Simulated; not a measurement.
# YAu, PBE: a self-consistent calculation at fixed positions

Program: an electronic-structure code (development build), plane waves with its own PAW datasets. The cell is a known structure type with other elements put in, at an estimated volume. It was generated, and needn't be a real material.

## Input

Lengths are in Å, energies in eV and positions fractional. Keys for the starting density, mixing and convergence are left out.

```yaml
crystal:
  lattice:
    - [0.0, 2.899211, 2.899211]
    - [2.899211, 0.0, 2.899211]
    - [2.899211, 2.899211, 0.0]
  atoms:
    - { symbol: "Y", position: [0.0, 0.0, 0.0] }
    - { symbol: Au, position: [0.5, 0.5, 0.5] }
kpoints:
  mp_grid: { grid: [5, 5, 5], shift: [0.0, 0.0, 0.0] }
magnetization:
  spin_polarized: false
scf:
  occupations: { method: fermi_dirac, width: 0.0308 }
  lower_state_search: "off"
hamiltonian:
  pseudopotentials: { kind: paw }
  xc: pbe
basis:
  ecutwfc: 420
```

## Result

- Free energy: -16999.4360 eV per cell, -8499.7180 eV per atom (its zero depends on the PAW datasets)
- Energy extrapolated to zero smearing: -16999.4320 eV per cell
- Valence electrons: 30
- k-points at the start of the run: 10
- Spin: not polarised

Electrons near each atom are the smooth valence density's integral over a sphere (radii in Å: Y 1.40, Au 1.40). The spheres may overlap, only waves up to 11 Å⁻¹ are summed, and the values aren't ionic charges.

| Atom | Electrons |
|---|---|
| Y 1 | 8.88 |
| Au 2 | 17.99 |

Long-wave Fourier components of the smooth valence density, as the integral over the cell of the density times exp(-iG·r), in electrons:

| h k l | d, Å | Re | Im |
|---|---|---|---|
| 0 0 1 | 3.348 | -6.93 | 0.00 |
| 0 1 0 | 3.348 | -6.93 | 0.00 |
| 1 0 0 | 3.348 | -6.93 | 0.00 |
| 1 1 1 | 3.348 | -6.93 | 0.00 |
| 0 1 1 | 2.899 | 16.3 | 0.00 |
| 1 0 1 | 2.899 | 16.3 | 0.00 |
| 1 1 0 | 2.899 | 16.3 | 0.00 |
| 0 1 -1 | 2.050 | 10.3 | 0.00 |
| 1 0 -1 | 2.050 | 10.3 | 0.00 |
| 1 1 2 | 2.050 | 10.3 | 0.00 |
| 1 2 1 | 2.050 | 10.3 | 0.00 |
| 1 -1 0 | 2.050 | 10.3 | 0.00 |
| 2 1 1 | 2.050 | 10.3 | 0.00 |
| 1 2 2 | 1.748 | -3.31 | 0.00 |

This state isn't known to be the ground state.
